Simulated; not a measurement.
# Cs2F6Ge, PBE with spin-orbit coupling: a self-consistent calculation at fixed positions

Program: an electronic-structure code (development build), plane waves with its own PAW datasets. The cell is a known structure type with other elements put in, at an estimated volume. It was generated, and needn't be a real material.

## Input

Lengths are in Å, energies in eV and positions fractional. Keys for the starting density, mixing and convergence are left out.

```yaml
crystal:
  lattice:
    - [5.819037, 0.0, 0.0]
    - [-2.909518, 5.039436, 0.0]
    - [0.0, 0.0, 4.789207]
  atoms:
    - { symbol: Cs, position: [0.3333, 0.6667, 0.695] }
    - { symbol: Cs, position: [0.6667, 0.3333, 0.305] }
    - { symbol: F, position: [0.144, 0.856, 0.213] }
    - { symbol: F, position: [0.144, 0.288, 0.213] }
    - { symbol: F, position: [0.712, 0.856, 0.213] }
    - { symbol: F, position: [0.856, 0.144, 0.787] }
    - { symbol: F, position: [0.288, 0.144, 0.787] }
    - { symbol: F, position: [0.856, 0.712, 0.787] }
    - { symbol: Ge, position: [0.0, 0.0, 0.0] }
kpoints:
  mp_grid: { grid: [4, 4, 4], shift: [0.0, 0.0, 0.0] }
magnetization:
  noncollinear: true
  spin_orbit: true
scf:
  occupations: { method: fermi_dirac }
hamiltonian:
  pseudopotentials: { kind: paw_fr }
  xc: pbe
basis:
  ecutwfc: 420
```

## Result

- Free energy: -20502.5301 eV per cell, -2278.0589 eV per atom (its zero depends on the PAW datasets)
- Energy extrapolated to zero smearing: -20502.5301 eV per cell
- Valence electrons: 74
- k-points at the start of the run: 24
- Spin: spinor wavefunctions, with every site's spin moment under 0.01 μB

Electrons near each atom are the smooth valence density's integral over a sphere (radii in Å: Cs 1.40, F 0.96, Ge 1.40). The spheres may overlap, only waves up to 11 Å⁻¹ are summed, and the values aren't ionic charges.

| Atom | Electrons |
|---|---|
| Cs 1 | 6.75 |
| Cs 2 | 6.75 |
| F 3 | 6.78 |
| F 4 | 6.78 |
| F 5 | 6.78 |
| F 6 | 6.78 |
| F 7 | 6.78 |
| F 8 | 6.78 |
| Ge 9 | 15.84 |

Long-wave Fourier components of the smooth valence density, as the integral over the cell of the density times exp(-iG·r), in electrons:

| h k l | d, Å | Re | Im |
|---|---|---|---|
| 0 1 0 | 5.039 | 18.7 | 0.00 |
| 1 0 0 | 5.039 | 18.7 | 0.00 |
| 1 -1 0 | 5.039 | 18.7 | 0.00 |
| 0 0 1 | 4.789 | 16.5 | 0.00 |
| 0 1 1 | 3.472 | 14.6 | 0.00 |
| 0 1 -1 | 3.472 | 13.6 | 0.00 |
| 1 0 1 | 3.472 | 13.6 | 0.00 |
| 1 0 -1 | 3.472 | 14.6 | 0.00 |
| 1 -1 1 | 3.472 | 14.6 | 0.00 |
| 1 -1 -1 | 3.472 | 13.6 | 0.00 |
| 1 1 0 | 2.909 | 6.02 | 0.00 |
| 1 -2 0 | 2.909 | 6.02 | 0.00 |
| 2 -1 0 | 2.909 | 6.02 | 0.00 |
| 0 2 0 | 2.520 | -6.80 | 0.00 |

This state isn't known to be the ground state.
